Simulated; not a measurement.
# Co2Se2, PBE +U: a self-consistent calculation at fixed positions

Program: an electronic-structure code (development build), plane waves with its own PAW datasets. The cell is a known structure type with other elements put in, at an estimated volume. It was generated, and needn't be a real material.

## Input

Lengths are in Å, energies in eV and positions fractional. Keys for the starting density, mixing and convergence are left out.

```yaml
crystal:
  lattice:
    - [5.34916696, 2.67458348, 2.67458348]
    - [2.67458348, 5.34916696, 2.67458348]
    - [2.67458348, 2.67458348, 5.34916696]
  atoms:
    - { symbol: Co, position: [0.0, 0.0, 0.0], spin: 3.0 }
    - { symbol: Co, position: [0.5, 0.5, 0.5], spin: 3.0 }
    - { symbol: Se, position: [0.25, 0.25, 0.25] }
    - { symbol: Se, position: [0.75, 0.75, 0.75] }
kpoints:
  mp_grid: { grid: [6, 6, 6], shift: [0.5, 0.5, 0.5] }
magnetization:
  spin_polarized: true
scf:
  occupations: { method: fermi_dirac }
hamiltonian:
  pseudopotentials: { kind: paw }
  xc: pbe
  hubbard:
    projectors: all-electron-ortho-atomic
    sites: [{ species: Co, l: d, u_eff: 2.69 }]
basis:
  ecutwfc: 420
```

## Result

- Free energy: -21187.9630 eV per cell, -5296.9907 eV per atom (its zero depends on the PAW datasets)
- Energy extrapolated to zero smearing: -21187.9604 eV per cell
- Valence electrons: 66
- k-points at the start of the run: 108 (the crystal's symmetry wasn't imposed)
- Spin: collinear
- Total spin moment of the cell: about 0.0 μB

Electrons near each atom are the smooth valence density's integral over a sphere (radii in Å: Co 1.39, Se 1.40). The spheres may overlap, only waves up to 11 Å⁻¹ are summed, and the values aren't ionic charges. The spin moments are the program's own, from other spheres that don't overlap.

| Atom | Electrons | Spin moment, μB |
|---|---|---|
| Co 1 | 16.04 | -2.40 |
| Co 2 | 16.04 | 2.40 |
| Se 3 | 15.10 | 0.00 |
| Se 4 | 15.10 | 0.00 |

Long-wave Fourier components of the smooth valence density, as the integral over the cell of the density times exp(-iG·r), in electrons:

| h k l | d, Å | Re | Im |
|---|---|---|---|
| 0 1 1 | 3.088 | 3.06 | 0.00 |
| 2 2 2 | 3.088 | 3.06 | 0.00 |
| 1 0 1 | 3.088 | 3.06 | 0.00 |
| 1 1 0 | 3.088 | 3.14 | 0.00 |
| 1 1 2 | 2.675 | 43.5 | 0.00 |
| 1 2 1 | 2.675 | 43.5 | 0.00 |
| 2 1 1 | 2.675 | 43.5 | 0.00 |
| 1 0 -1 | 1.891 | 33.1 | 0.00 |
| 1 -1 0 | 1.891 | 32.8 | 0.00 |
| 2 3 3 | 1.891 | 32.8 | 0.00 |
| 3 2 3 | 1.891 | 32.8 | 0.00 |
| 3 3 2 | 1.891 | 33.1 | 0.00 |
| 0 1 -1 | 1.891 | 33.1 | 0.00 |
| 1 2 3 | 1.613 | 3.38 | 0.00 |

This state isn't known to be the ground state.
